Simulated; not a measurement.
# LuSnAu, PBE: a self-consistent calculation at fixed positions

Program: an electronic-structure code (development build), plane waves with its own PAW datasets. The cell is a crystal's, with a point defect. It was generated, and needn't be a real material.

## Input

Lengths are in Å, energies in eV and positions fractional. Keys for the starting density, mixing and convergence are left out.

```yaml
crystal:
  lattice:
    - [-0.183377, 3.387511, 3.201891]
    - [3.388158, -0.186986, 3.2055]
    - [3.335593, 3.338554, -0.13442]
  atoms:
    - { symbol: Lu, position: [0.012532, 0.999405, 0.931162] }
    - { symbol: Sn, position: [0.538135, 0.461758, 0.531227] }
    - { symbol: Au, position: [0.219116, 0.267669, 0.269227] }
kpoints:
  mp_grid: { grid: [5, 5, 5], shift: [0.0, 0.5, 0.0] }
magnetization:
  spin_polarized: false
scf:
  occupations: { method: fermi_dirac, width: 0.04 }
  lower_state_search: "off"
hamiltonian:
  pseudopotentials: { kind: paw }
  xc: pbe
basis:
  ecutwfc: 420
```

## Result

- Free energy: -33907.6020 eV per cell, -11302.5340 eV per atom (its zero depends on the PAW datasets)
- Energy extrapolated to zero smearing: -33907.6006 eV per cell
- Valence electrons: 58
- k-points at the start of the run: 63
- Spin: not polarised

Electrons near each atom are the smooth valence density's integral over a sphere (radii in Å: Lu 1.40, Sn 1.40, Au 1.40). The spheres may overlap, only waves up to 11 Å⁻¹ are summed, and the values aren't ionic charges.

| Atom | Electrons |
|---|---|
| Lu 1 | 22.87 |
| Sn 2 | 12.30 |
| Au 3 | 18.00 |

Long-wave Fourier components of the smooth valence density, as the integral over the cell of the density times exp(-iG·r), in electrons:

| h k l | d, Å | Re | Im |
|---|---|---|---|
| 0 1 0 | 4.000 | 8.35 | -16.6 |
| 1 0 0 | 3.994 | 12.6 | -13.2 |
| 0 0 1 | 3.931 | 6.21 | -3.95 |
| 1 1 1 | 3.722 | 9.02 | 22.3 |
| 1 0 1 | 3.448 | 12.5 | 1.61 |
| 0 1 1 | 3.445 | 13.1 | 11.2 |
| 1 1 0 | 3.267 | 14.1 | -2.43 |
| 1 -1 0 | 2.526 | 30.7 | -1.48 |
| 0 1 -1 | 2.424 | 28.7 | -3.29 |
| 1 0 -1 | 2.421 | 28.3 | -4.64 |
| 1 1 2 | 2.357 | 24.9 | 6.49 |
| 1 2 1 | 2.324 | 28.4 | 4.10 |
| 2 1 1 | 2.322 | 28.2 | 2.73 |
| 1 -1 1 | 2.127 | 9.58 | 0.57 |

This state isn't known to be the ground state.
